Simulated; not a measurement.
# Cd2Cr6Fe, PBE: a self-consistent calculation at fixed positions

Program: an electronic-structure code (development build), plane waves with its own PAW datasets. The cell is a known structure type with other elements put in, then strained and with its atoms displaced. It was generated, and needn't be a real material.

## Input

Lengths are in Å, energies in eV and positions fractional. Keys for the starting density, mixing and convergence are left out.

```yaml
crystal:
  lattice:
    - [3.052755, 5.671789, -0.125455]
    - [-3.498972, 5.929413, 0.229554]
    - [-0.180094, 0.030489, 3.344347]
  atoms:
    - { symbol: Cd, position: [0.325187, 0.329551, 0.485025] }
    - { symbol: Cd, position: [0.666521, 0.6695, 0.502775] }
    - { symbol: Cr, position: [0.239532, 0.764622, 0.51132] }
    - { symbol: Cr, position: [0.762237, 0.99637, 0.498349] }
    - { symbol: Cr, position: [0.006759, 0.238136, 0.507732] }
    - { symbol: Cr, position: [0.601555, 0.398439, 0.994802] }
    - { symbol: Cr, position: [0.400899, 0.997922, 0.999965] }
    - { symbol: Cr, position: [0.000533, 0.598752, 0.986509] }
    - { symbol: Fe, position: [0.998895, 0.000891, 0.001486] }
kpoints:
  mp_grid: { grid: [4, 3, 5], shift: [0.5, 0.5, 0.5] }
magnetization:
  spin_polarized: false
scf:
  occupations: { method: fermi_dirac }
  lower_state_search: "off"
hamiltonian:
  pseudopotentials: { kind: paw }
  xc: pbe
basis:
  ecutwfc: 420
```

## Result

- Free energy: -41247.4116 eV per cell, -4583.0457 eV per atom (its zero depends on the PAW datasets)
- Energy extrapolated to zero smearing: -41247.1994 eV per cell
- Valence electrons: 140
- k-points at the start of the run: 30
- Spin: not polarised

Electrons near each atom are the smooth valence density's integral over a sphere (radii in Å: Cd 1.40, Cr 1.40, Fe 1.40). The spheres may overlap, only waves up to 11 Å⁻¹ are summed, and the values aren't ionic charges.

| Atom | Electrons |
|---|---|
| Cd 1 | 19.37 |
| Cd 2 | 19.38 |
| Cr 3 | 13.65 |
| Cr 4 | 13.64 |
| Cr 5 | 13.62 |
| Cr 6 | 13.28 |
| Cr 7 | 13.39 |
| Cr 8 | 13.38 |
| Fe 9 | 16.56 |

Long-wave Fourier components of the smooth valence density, as its integral over the cell times exp(-iG·r), in electrons:

| h k l | d, Å | Re | Im |
|---|---|---|---|
| 0 1 0 | 5.868 | 4.24 | 0.12 |
| 1 1 0 | 5.787 | 1.21 | -0.99 |
| 1 0 0 | 5.497 | 4.08 | -0.76 |
| 1 2 0 | 3.436 | 19.8 | -1.81 |
| 0 0 1 | 3.329 | -16.6 | 1.08 |
| 1 -1 0 | 3.255 | 19.4 | -1.97 |
| 2 1 0 | 3.213 | 17.7 | 4.29 |
| 0 1 1 | 3.032 | 5.95 | -0.80 |
| 1 0 -1 | 2.961 | 8.47 | -0.58 |
| 0 2 0 | 2.934 | 3.00 | 0.88 |
| 1 1 1 | 2.901 | 11.1 | 1.39 |
| 2 2 0 | 2.893 | 5.88 | -0.60 |
| 1 1 -1 | 2.871 | 8.42 | -0.18 |
| 0 1 -1 | 2.777 | 9.06 | 0.20 |

This state isn't known to be the ground state.
